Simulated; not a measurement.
# PrO3Ba, r2SCAN +U with spin-orbit coupling: a self-consistent calculation at fixed positions

Program: an electronic-structure code (development build), plane waves with its own PAW datasets. The cell is a known structure type with other elements put in, at an estimated volume, with no exact symmetry. It was generated, and needn't be a real material.

## Input

Lengths are in Å, energies in eV and positions fractional. Keys for the starting density, mixing and convergence are left out.

```yaml
crystal:
  lattice:
    - [4.45056795, 0.0, 0.0]
    - [0.0, 4.45056795, 0.0]
    - [0.0, 0.0, 4.45056795]
  atoms:
    - { symbol: Pr, position: [0.99737845, 0.996311077, 0.98937079] }
    - { symbol: O, position: [0.501378982, 0.996302488, 0.985518274] }
    - { symbol: O, position: [0.986940989, 0.491937301, 0.009913653] }
    - { symbol: O, position: [0.963476749, 0.993158285, 0.519134464] }
    - { symbol: Ba, position: [0.472616903, 0.492027755, 0.511883939] }
kpoints:
  mp_grid: { grid: [4, 4, 4], shift: [0.5, 0.5, 0.5] }
magnetization:
  noncollinear: true
  spin_orbit: true
scf:
  occupations: { method: fermi_dirac, width: 0.0112 }
hamiltonian:
  pseudopotentials: { kind: paw_fr }
  xc: r2scan
  hubbard:
    projectors: all-electron-ortho-atomic
    sites: [{ species: Pr, l: f, u: 7.78, j: 0.63 }]
basis:
  ecutwfc: 500
```

## Result

- Free energy: -14593.5607 eV per cell, -2918.7121 eV per atom (its zero depends on the PAW datasets)
- Energy extrapolated to zero smearing: -14593.5607 eV per cell
- Valence electrons: 41
- k-points at the start of the run: 32
- Spin: spinor wavefunctions, with every site's spin moment under 0.01 μB

Electrons near each atom are the smooth valence density's integral over a sphere (radii in Å: Pr 1.40, O 0.95, Ba 1.40). The spheres may overlap, only waves up to 11 Å⁻¹ are summed, and the values aren't ionic charges.

| Atom | Electrons |
|---|---|
| Pr 1 | 10.66 |
| O 2 | 5.68 |
| O 3 | 5.68 |
| O 4 | 5.70 |
| Ba 5 | 7.28 |

Eigenvalues of the Hubbard occupation matrices (spin and orbital together):

- Pr 1 4f: 0.01 0.01 0.02 0.02 0.02 0.02 0.02 0.02 0.05 0.05 0.06 0.06 0.78 0.78

Long-wave Fourier components of the smooth valence density, as the integral over the cell of the density times exp(-iG·r), in electrons:

| h k l | d, Å | Re | Im |
|---|---|---|---|
| 0 0 1 | 4.451 | 8.07 | 1.81 |
| 0 1 0 | 4.451 | 8.08 | -0.01 |
| 1 0 0 | 4.451 | 8.00 | 0.89 |
| 0 1 1 | 3.147 | 4.82 | 1.40 |
| 0 1 -1 | 3.147 | 4.89 | -1.42 |
| 1 0 1 | 3.147 | 4.87 | 0.02 |
| 1 0 -1 | 3.147 | 4.98 | 0.13 |
| 1 1 0 | 3.147 | 4.64 | 1.63 |
| 1 -1 0 | 3.147 | 4.76 | 1.29 |
| 1 1 1 | 2.570 | -10.2 | -1.24 |
| 1 1 -1 | 2.570 | -9.86 | -2.87 |
| 1 -1 1 | 2.570 | -10.3 | -0.26 |
| 1 -1 -1 | 2.570 | -10.1 | -1.91 |
| 0 0 2 | 2.225 | 14.9 | -0.48 |

This state isn't known to be the ground state. An open f shell has many self-consistent states, and a run often ends in a higher one.
